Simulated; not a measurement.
# Cs2Cu4Br6, PBE: a self-consistent calculation at fixed positions

Program: an electronic-structure code (development build), plane waves with its own PAW datasets. The cell is strained, with displaced atoms. It was generated, and needn't be a real material.

## Input

Lengths are in Å, energies in eV and positions fractional. Keys for the starting density, mixing and convergence are left out.

```yaml
crystal:
  lattice:
    - [4.730885, 6.172739, -0.128455]
    - [4.739302, -6.179467, 0.157117]
    - [-0.016879, 0.134445, -5.553384]
  atoms:
    - { symbol: Cs, position: [0.674403, 0.324556, 0.749433] }
    - { symbol: Cs, position: [0.325106, 0.679623, 0.245456] }
    - { symbol: Cu, position: [0.840256, 0.841439, 0.994711] }
    - { symbol: Cu, position: [0.152235, 0.15747, 0.493776] }
    - { symbol: Cu, position: [0.157412, 0.151505, 0.00952] }
    - { symbol: Cu, position: [0.847905, 0.848315, 0.501461] }
    - { symbol: Br, position: [0.117475, 0.883479, 0.750707] }
    - { symbol: Br, position: [0.882081, 0.121223, 0.242151] }
    - { symbol: Br, position: [0.599876, 0.841361, 0.751319] }
    - { symbol: Br, position: [0.403476, 0.168646, 0.253773] }
    - { symbol: Br, position: [0.830438, 0.595749, 0.253713] }
    - { symbol: Br, position: [0.162325, 0.397978, 0.763394] }
kpoints:
  mp_grid: { grid: [3, 3, 3], shift: [0.5, 0.5, 0.0] }
magnetization:
  spin_polarized: false
scf:
  occupations: { method: cold, width: 0.0813 }
  lower_state_search: "off"
hamiltonian:
  pseudopotentials: { kind: paw }
  xc: pbe
basis:
  ecutwfc: 420
```

## Result

- Free energy: -54550.2781 eV per cell, -4545.8565 eV per atom (its zero depends on the PAW datasets)
- Energy extrapolated to zero smearing: -54550.2781 eV per cell
- Valence electrons: 136
- k-points at the start of the run: 14
- Spin: not polarised

Electrons near each atom are the smooth valence density's integral over a sphere (radii in Å: Cs 1.40, Cu 1.40, Br 1.40). The spheres may overlap, only waves up to 11 Å⁻¹ are summed, and the values aren't ionic charges.

| Atom | Electrons |
|---|---|
| Cs 1 | 6.69 |
| Cs 2 | 6.69 |
| Cu 3 | 18.65 |
| Cu 4 | 18.68 |
| Cu 5 | 18.71 |
| Cu 6 | 18.67 |
| Br 7 | 6.23 |
| Br 8 | 6.23 |
| Br 9 | 6.21 |
| Br 10 | 6.22 |
| Br 11 | 6.19 |
| Br 12 | 6.20 |

Long-wave Fourier components of the smooth valence density, as its integral over the cell times exp(-iG·r), in electrons:

| h k l | d, Å | Re | Im |
|---|---|---|---|
| 0 1 0 | 7.517 | 39.6 | -0.37 |
| 1 0 0 | 7.509 | 39.0 | 0.38 |
| 1 -1 0 | 6.171 | 65.5 | 0.02 |
| 0 0 1 | 5.549 | 0.67 | -0.99 |
| 1 1 0 | 4.735 | -22.2 | -0.43 |
| 0 1 -1 | 4.538 | 1.29 | 0.80 |
| 1 0 1 | 4.515 | -3.05 | -0.52 |
| 1 0 -1 | 4.412 | 1.46 | 0.10 |
| 0 1 1 | 4.394 | -1.77 | 0.39 |
| 1 -1 1 | 4.227 | -1.28 | -1.00 |
| 1 -1 -1 | 4.032 | 1.13 | 0.74 |
| 1 -2 0 | 3.775 | 41.5 | 0.50 |
| 2 -1 0 | 3.772 | 41.2 | 0.39 |
| 0 2 0 | 3.759 | -29.0 | 0.36 |

This state isn't known to be the ground state.
